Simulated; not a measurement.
# Si2Ru2Sm2, r2SCAN: a self-consistent calculation at fixed positions

Program: an electronic-structure code (development build), plane waves with its own PAW datasets. The cell is strained, with displaced atoms. It was generated, and needn't be a real material.

## Input

Lengths are in Å, energies in eV and positions fractional. Keys for the starting density, mixing and convergence are left out.

```yaml
crystal:
  lattice:
    - [4.142355, 0.007885, 0.009272]
    - [0.007885, 4.136889, -0.045122]
    - [0.01482, -0.072121, 6.599208]
  atoms:
    - { symbol: Si, position: [0.224213, 0.264235, 0.180962] }
    - { symbol: Si, position: [0.730741, 0.729338, 0.824039] }
    - { symbol: Ru, position: [0.738777, 0.263399, 0.992982] }
    - { symbol: Ru, position: [0.251021, 0.746512, 0.002323] }
    - { symbol: Sm, position: [0.24445, 0.254006, 0.69121] }
    - { symbol: Sm, position: [0.753688, 0.768173, 0.317727] }
kpoints:
  mp_grid: { grid: [4, 4, 3], shift: [0.5, 0.0, 0.0] }
magnetization:
  spin_polarized: false
scf:
  occupations: { method: fermi_dirac }
  lower_state_search: standard
hamiltonian:
  pseudopotentials: { kind: paw }
  xc: r2scan
basis:
  ecutwfc: 500
```

## Result

- Free energy: -29570.2400 eV per cell, -4928.3733 eV per atom (its zero depends on the PAW datasets)
- Energy extrapolated to zero smearing: -29570.0677 eV per cell
- Valence electrons: 72
- k-points at the start of the run: 24
- Spin: not polarised

Electrons near each atom are the smooth valence density's integral over a sphere (radii in Å: Si 1.40, Ru 1.40, Sm 1.40). The spheres may overlap, only waves up to 11 Å⁻¹ are summed, and the values aren't ionic charges.

| Atom | Electrons |
|---|---|
| Si 1 | 3.94 |
| Si 2 | 4.09 |
| Ru 3 | 15.68 |
| Ru 4 | 15.67 |
| Sm 5 | 13.85 |
| Sm 6 | 13.81 |

Long-wave Fourier components of the smooth valence density, as its integral over the cell times exp(-iG·r), in electrons:

| h k l | d, Å | Re | Im |
|---|---|---|---|
| 0 0 1 | 6.598 | 20.8 | 0.68 |
| 1 0 0 | 4.142 | -0.19 | -0.02 |
| 0 1 0 | 4.136 | -0.82 | -0.04 |
| 0 1 -1 | 3.539 | -17.8 | 0.99 |
| 1 0 1 | 3.515 | 13.8 | -0.86 |
| 1 0 -1 | 3.501 | -15.8 | -0.15 |
| 0 1 1 | 3.470 | 14.3 | -1.76 |
| 0 0 2 | 3.299 | 5.74 | 1.44 |
| 1 1 0 | 2.933 | 0.08 | 0.70 |
| 1 -1 0 | 2.921 | 0.05 | 0.35 |
| 1 1 -1 | 2.692 | 21.6 | -0.56 |
| 1 -1 1 | 2.690 | -22.2 | -1.53 |
| 1 1 1 | 2.668 | 23.7 | -0.44 |
| 1 -1 -1 | 2.653 | -22.8 | -1.40 |

This state isn't known to be the ground state.
